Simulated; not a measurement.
# Sm2Cu4Si4, PBE: a self-consistent calculation at fixed positions

Program: an electronic-structure code (development build), plane waves with its own PAW datasets. The cell is a known structure type with other elements put in, at an estimated volume. It was generated, and needn't be a real material.

## Input

Lengths are in Å, energies in eV and positions fractional. Keys for the starting density, mixing and convergence are left out.

```yaml
crystal:
  lattice:
    - [4.22263589, 0.0, 0.0]
    - [-4.22263487, 7.31382113, 0.0]
    - [0.0, 0.0, 6.75601577]
  atoms:
    - { symbol: Sm, position: [0.0, 0.0, 0.0], spin: 5.0 }
    - { symbol: Sm, position: [0.0, 0.5, 0.0], spin: -5.0 }
    - { symbol: Cu, position: [0.3333, 0.33335, 0.6418], spin: 1.0 }
    - { symbol: Cu, position: [0.3333, 0.83335, 0.6418], spin: -1.0 }
    - { symbol: Cu, position: [0.6667, 0.16665, 0.3582], spin: 1.0 }
    - { symbol: Cu, position: [0.6667, 0.66665, 0.3582], spin: -1.0 }
    - { symbol: Si, position: [0.3333, 0.33335, 0.2643] }
    - { symbol: Si, position: [0.3333, 0.83335, 0.2643] }
    - { symbol: Si, position: [0.6667, 0.16665, 0.7357] }
    - { symbol: Si, position: [0.6667, 0.66665, 0.7357] }
kpoints:
  mp_grid: { grid: [5, 3, 3], shift: [0.0, 0.5, 0.5] }
magnetization:
  spin_polarized: true
scf:
  occupations: { method: fermi_dirac }
hamiltonian:
  pseudopotentials: { kind: paw }
  xc: pbe
basis:
  ecutwfc: 420
```

## Result

- Free energy: -45533.9140 eV per cell, -4553.3914 eV per atom (its zero depends on the PAW datasets)
- Energy extrapolated to zero smearing: -45533.5973 eV per cell
- Valence electrons: 124
- k-points at the start of the run: 23
- Spin: collinear
- Total spin moment of the cell: about 0.0 μB

Electrons near each atom are the smooth valence density's integral over a sphere (radii in Å: Sm 1.40, Cu 1.40, Si 1.40). The spheres may overlap, only waves up to 11 Å⁻¹ are summed, and the values aren't ionic charges. The spin moments are the program's own, from other spheres that don't overlap.

| Atom | Electrons | Spin moment, μB |
|---|---|---|
| Sm 1 | 13.71 | 5.51 |
| Sm 2 | 13.71 | -5.51 |
| Cu 3 | 18.43 | 0.00 |
| Cu 4 | 18.43 | 0.00 |
| Cu 5 | 18.43 | 0.00 |
| Cu 6 | 18.43 | 0.00 |
| Si 7 | 3.27 | 0.00 |
| Si 8 | 3.27 | 0.00 |
| Si 9 | 3.27 | 0.00 |
| Si 10 | 3.27 | 0.00 |

Long-wave Fourier components of the smooth valence density, as the integral over the cell of the density times exp(-iG·r), in electrons:

| h k l | d, Å | Re | Im |
|---|---|---|---|
| 0 0 1 | 6.756 | -18.5 | 0.00 |
| 0 2 0 | 3.657 | -14.2 | 0.00 |
| 1 0 0 | 3.657 | -14.2 | 0.00 |
| 1 -2 0 | 3.657 | -14.3 | 0.00 |
| 0 0 2 | 3.378 | 0.98 | 0.00 |
| 0 2 1 | 3.216 | 1.41 | 0.00 |
| 0 2 -1 | 3.216 | 73.4 | 0.00 |
| 1 0 1 | 3.216 | 73.4 | 0.00 |
| 1 0 -1 | 3.216 | 1.41 | 0.00 |
| 1 -2 1 | 3.216 | 1.44 | 0.00 |
| 1 -2 -1 | 3.216 | 73.4 | 0.00 |
| 0 2 2 | 2.481 | 65.0 | 0.00 |
| 0 2 -2 | 2.481 | -23.5 | 0.00 |
| 1 0 2 | 2.481 | -23.5 | 0.00 |

This state isn't known to be the ground state. An open f shell has many self-consistent states, and a run often ends in a higher one.
